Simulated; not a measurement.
# Na4Se4C4N4, a composed functional: a self-consistent calculation at fixed positions

Program: an electronic-structure code (development build), plane waves with its own PAW datasets. The cell is a known structure type with other elements put in, at an estimated volume. It was generated, and needn't be a real material.

## Input

Lengths are in Å, energies in eV and positions fractional. Keys for the starting density, mixing and convergence are left out.

```yaml
crystal:
  lattice:
    - [13.959483, 0.0, 0.0]
    - [0.0, 4.267137, 0.0]
    - [0.0, 0.0, 5.905133]
  atoms:
    - { symbol: Na, position: [0.3919, 0.25, 0.9337] }
    - { symbol: Na, position: [0.1081, 0.75, 0.4337] }
    - { symbol: Na, position: [0.8919, 0.25, 0.5663] }
    - { symbol: Na, position: [0.6081, 0.75, 0.0663] }
    - { symbol: Se, position: [0.1856, 0.25, 0.1137] }
    - { symbol: Se, position: [0.3144, 0.75, 0.6137] }
    - { symbol: Se, position: [0.6856, 0.25, 0.3863] }
    - { symbol: Se, position: [0.8144, 0.75, 0.8863] }
    - { symbol: C, position: [0.1127, 0.25, 0.8758] }
    - { symbol: C, position: [0.3873, 0.75, 0.3758] }
    - { symbol: C, position: [0.6127, 0.25, 0.6242] }
    - { symbol: C, position: [0.8873, 0.75, 0.1242] }
    - { symbol: "N", position: [0.0627, 0.25, 0.7066] }
    - { symbol: "N", position: [0.4373, 0.75, 0.2066] }
    - { symbol: "N", position: [0.5627, 0.25, 0.7934] }
    - { symbol: "N", position: [0.9373, 0.75, 0.2934] }
kpoints:
  mp_grid: { grid: [2, 4, 3], shift: [0.0, 0.5, 0.5] }
magnetization:
  spin_polarized: false
scf:
  occupations: { method: fermi_dirac }
  lower_state_search: "off"
hamiltonian:
  pseudopotentials: { kind: paw }
  xc: { exchange: pbe, correlation: lyp }
basis:
  ecutwfc: 420
```

## Result

- Free energy: -30372.4513 eV per cell, -1898.2782 eV per atom (its zero depends on the PAW datasets)
- Energy extrapolated to zero smearing: -30372.4513 eV per cell
- Valence electrons: 136
- k-points at the start of the run: 8
- Spin: not polarised

Electrons near each atom are the smooth valence density's integral over a sphere (radii in Å: Na 1.40, Se 1.40, C 1.06, N 1.02). The spheres may overlap, only waves up to 11 Å⁻¹ are summed, and the values aren't ionic charges.

| Atom | Electrons |
|---|---|
| Na 1 | 8.20 |
| Na 2 | 8.20 |
| Na 3 | 8.20 |
| Na 4 | 8.20 |
| Se 5 | 15.38 |
| Se 6 | 15.38 |
| Se 7 | 15.38 |
| Se 8 | 15.38 |
| C 9 | 4.64 |
| C 10 | 4.64 |
| C 11 | 4.64 |
| C 12 | 4.64 |
| N 13 | 5.19 |
| N 14 | 5.19 |
| N 15 | 5.19 |
| N 16 | 5.19 |

Long-wave Fourier components of the smooth valence density, as its integral over the cell times exp(-iG·r), in electrons:

| h k l | d, Å | Re | Im |
|---|---|---|---|
| 2 0 0 | 6.980 | -18.2 | 0.00 |
| 1 0 1 | 5.439 | -3.25 | 0.00 |
| 1 0 -1 | 5.439 | -3.25 | 0.00 |
| 2 0 1 | 4.508 | -17.3 | 0.00 |
| 2 0 -1 | 4.508 | 17.3 | 0.00 |
| 3 0 1 | 3.655 | -28.3 | 0.00 |
| 3 0 -1 | 3.655 | -28.3 | 0.00 |
| 2 1 0 | 3.641 | -28.7 | 0.00 |
| 2 -1 0 | 3.641 | 28.7 | 0.00 |
| 4 0 0 | 3.490 | -37.5 | 0.00 |
| 0 1 1 | 3.459 | 2.16 | 0.00 |
| 0 1 -1 | 3.459 | -2.16 | 0.00 |
| 1 1 1 | 3.357 | -51.2 | 0.00 |
| 1 1 -1 | 3.357 | -51.2 | 0.00 |

This state isn't known to be the ground state.
